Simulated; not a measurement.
# RbCd4As2Mg, PBEsol: a self-consistent calculation at fixed positions

Program: an electronic-structure code (development build), plane waves with its own PAW datasets. The cell is a crystal's, with a point defect. It was generated, and needn't be a real material.

## Input

Lengths are in Å, energies in eV and positions fractional. Keys for the starting density, mixing and convergence are left out.

```yaml
crystal:
  lattice:
    - [4.407683, 0.034512, -0.018181]
    - [-2.173953, 3.810004, 0.041139]
    - [-2.24391, 1.360337, 12.437083]
  atoms:
    - { symbol: Rb, position: [0.47679, 0.497925, 0.495801] }
    - { symbol: Cd, position: [0.06802, 0.936911, 0.258785] }
    - { symbol: Cd, position: [0.922146, 0.10274, 0.741766] }
    - { symbol: Cd, position: [0.336541, 0.705396, 0.915714] }
    - { symbol: Cd, position: [0.714766, 0.284838, 0.096217] }
    - { symbol: As, position: [0.213908, 0.766234, 0.707371] }
    - { symbol: As, position: [0.757625, 0.179658, 0.295045] }
    - { symbol: Mg, position: [0.022191, 0.995789, 0.997664] }
kpoints:
  mp_grid: { grid: [5, 5, 2], shift: [0.5, 0.0, 0.0] }
magnetization:
  spin_polarized: false
scf:
  occupations: { method: fermi_dirac, width: 0.027 }
  lower_state_search: "off"
hamiltonian:
  pseudopotentials: { kind: paw }
  xc: pbesol
basis:
  ecutwfc: 420
```

## Result

- Free energy: -47491.0012 eV per cell, -5936.3752 eV per atom (its zero depends on the PAW datasets)
- Energy extrapolated to zero smearing: -47490.9946 eV per cell
- Valence electrons: 129
- k-points at the start of the run: 26
- Spin: not polarised

Electrons near each atom are the smooth valence density's integral over a sphere (radii in Å: Rb 1.40, Cd 1.40, As 1.40, Mg 1.40). The spheres may overlap, only waves up to 11 Å⁻¹ are summed, and the values aren't ionic charges.

| Atom | Electrons |
|---|---|
| Rb 1 | 7.46 |
| Cd 2 | 18.96 |
| Cd 3 | 18.87 |
| Cd 4 | 18.82 |
| Cd 5 | 18.84 |
| As 6 | 14.15 |
| As 7 | 14.33 |
| Mg 8 | 9.06 |

Long-wave Fourier components of the smooth valence density, as its integral over the cell times exp(-iG·r), in electrons:

| h k l | d, Å | Re | Im |
|---|---|---|---|
| 0 0 1 | 12.416 | 24.0 | -1.24 |
| 0 0 2 | 6.208 | -27.5 | -0.02 |
| 0 0 3 | 4.139 | 21.1 | -0.08 |
| 1 0 0 | 3.825 | 21.8 | 1.15 |
| 0 1 0 | 3.800 | 27.3 | -2.35 |
| 1 -1 -1 | 3.780 | 12.4 | 3.79 |
| 1 0 -1 | 3.765 | -22.4 | 0.70 |
| 0 1 1 | 3.761 | -18.2 | -4.75 |
| 1 -1 0 | 3.706 | -15.4 | 8.42 |
| 1 0 1 | 3.556 | 23.6 | 0.10 |
| 1 -1 -2 | 3.532 | 21.2 | -6.18 |
| 0 1 -1 | 3.519 | 24.4 | 5.95 |
| 0 1 2 | 3.427 | -46.4 | 5.70 |
| 1 0 -2 | 3.416 | -44.9 | 0.75 |

This state isn't known to be the ground state.
